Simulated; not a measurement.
# SrSb2Cu2, PBE: a self-consistent calculation at fixed positions

Program: an electronic-structure code (development build), plane waves with its own PAW datasets. The cell is a known structure type with other elements put in, then strained and with its atoms displaced. It was generated, and needn't be a real material.

## Input

Lengths are in Å, energies in eV and positions fractional. Keys for the starting density, mixing and convergence are left out.

```yaml
crystal:
  lattice:
    - [-0.032796, 4.439088, 0.032102]
    - [4.560053, -0.032796, -0.019061]
    - [2.287567, 2.162829, -5.683547]
  atoms:
    - { symbol: Sr, position: [0.071186, 0.001248, 0.960277] }
    - { symbol: Sb, position: [0.353238, 0.349895, 0.233584] }
    - { symbol: Sb, position: [0.606915, 0.578685, 0.796263] }
    - { symbol: Cu, position: [0.719818, 0.252748, 0.527339] }
    - { symbol: Cu, position: [0.235935, 0.739127, 0.50748] }
kpoints:
  mp_grid: { grid: [4, 4, 3], shift: [0.5, 0.0, 0.5] }
magnetization:
  spin_polarized: false
scf:
  occupations: { method: fermi_dirac, width: 0.0138 }
  lower_state_search: "off"
hamiltonian:
  pseudopotentials: { kind: paw }
  xc: pbe
basis:
  ecutwfc: 420
```

## Result

- Free energy: -29764.1177 eV per cell, -5952.8235 eV per atom (its zero depends on the PAW datasets)
- Energy extrapolated to zero smearing: -29764.1175 eV per cell
- Valence electrons: 78
- k-points at the start of the run: 24
- Spin: not polarised

Electrons near each atom are the smooth valence density's integral over a sphere (radii in Å: Sr 1.40, Sb 1.40, Cu 1.40). The spheres may overlap, only waves up to 11 Å⁻¹ are summed, and the values aren't ionic charges.

| Atom | Electrons |
|---|---|
| Sr 1 | 8.08 |
| Sb 2 | 13.32 |
| Sb 3 | 13.38 |
| Cu 4 | 18.38 |
| Cu 5 | 18.37 |

Long-wave Fourier components of the smooth valence density, as its integral over the cell times exp(-iG·r), in electrons:

| h k l | d, Å | Re | Im |
|---|---|---|---|
| 0 0 1 | 5.689 | -22.4 | 5.25 |
| 0 1 1 | 4.245 | -7.99 | -1.06 |
| 0 1 0 | 4.221 | -11.5 | -3.84 |
| 1 0 0 | 4.155 | -11.3 | -4.94 |
| 1 0 1 | 4.115 | -12.7 | -1.86 |
| 1 -1 0 | 3.204 | -6.67 | -7.37 |
| 1 1 1 | 3.158 | -7.30 | 1.99 |
| 0 1 2 | 2.928 | 6.91 | 3.33 |
| 0 1 -1 | 2.904 | 11.9 | 1.48 |
| 1 0 -1 | 2.904 | 16.1 | 0.06 |
| 1 0 2 | 2.863 | 12.7 | -0.35 |
| 0 0 2 | 2.845 | 15.7 | -1.09 |
| 1 -1 -1 | 2.811 | 32.5 | 3.50 |
| 1 -1 1 | 2.773 | 36.6 | -1.51 |

This state isn't known to be the ground state.
